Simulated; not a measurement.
# Al2LiPd, a composed functional: a self-consistent calculation at fixed positions

Program: an electronic-structure code (development build), plane waves with its own PAW datasets. The cell is strained, with displaced atoms. It was generated, and needn't be a real material.

## Input

Lengths are in Å, energies in eV and positions fractional. Keys for the starting density, mixing and convergence are left out.

```yaml
crystal:
  lattice:
    - [0.073977, 3.01326, 2.987382]
    - [3.028014, -0.009518, 3.070877]
    - [3.028413, 3.097154, -0.009917]
  atoms:
    - { symbol: Al, position: [0.255281, 0.227841, 0.26099] }
    - { symbol: Al, position: [0.761533, 0.793256, 0.692146] }
    - { symbol: Li, position: [0.016842, 0.050273, 0.940429] }
    - { symbol: Pd, position: [0.541702, 0.498646, 0.465589] }
kpoints:
  mp_grid: { grid: [5, 5, 5], shift: [0.0, 0.5, 0.0] }
magnetization:
  spin_polarized: false
scf:
  occupations: { method: gaussian, width: 0.0587 }
  lower_state_search: "off"
hamiltonian:
  pseudopotentials: { kind: paw }
  xc: { exchange: slater, correlation: none }
basis:
  ecutwfc: 420
```

## Result

- Free energy: -7896.9664 eV per cell, -1974.2416 eV per atom (its zero depends on the PAW datasets)
- Energy extrapolated to zero smearing: -7896.9660 eV per cell
- Valence electrons: 27
- k-points at the start of the run: 63
- Spin: not polarised

Electrons near each atom are the smooth valence density's integral over a sphere (radii in Å: Al 1.40, Li 1.40, Pd 1.40). The spheres may overlap, only waves up to 11 Å⁻¹ are summed, and the values aren't ionic charges.

| Atom | Electrons |
|---|---|
| Al 1 | 2.29 |
| Al 2 | 2.26 |
| Li 3 | 3.20 |
| Pd 4 | 17.57 |

Long-wave Fourier components of the smooth valence density, as its integral over the cell times exp(-iG·r), in electrons:

| h k l | d, Å | Re | Im |
|---|---|---|---|
| 0 1 0 | 3.531 | -10.7 | -0.80 |
| 0 0 1 | 3.531 | -11.2 | -2.09 |
| 1 1 1 | 3.518 | -10.9 | 0.39 |
| 1 0 0 | 3.404 | -10.2 | 3.10 |
| 1 0 1 | 3.058 | 12.6 | -0.14 |
| 1 1 0 | 3.032 | 12.0 | -3.62 |
| 0 1 1 | 2.990 | 12.2 | 2.63 |
| 0 1 -1 | 2.188 | 9.12 | -2.64 |
| 1 1 2 | 2.165 | 9.33 | 1.92 |
| 1 2 1 | 2.156 | 9.33 | -0.77 |
| 2 1 1 | 2.120 | 8.85 | -2.55 |
| 1 -1 0 | 2.111 | 8.80 | -1.77 |
| 1 0 -1 | 2.103 | 8.10 | -4.25 |
| 1 0 2 | 1.863 | -5.32 | -0.25 |

This state isn't known to be the ground state.
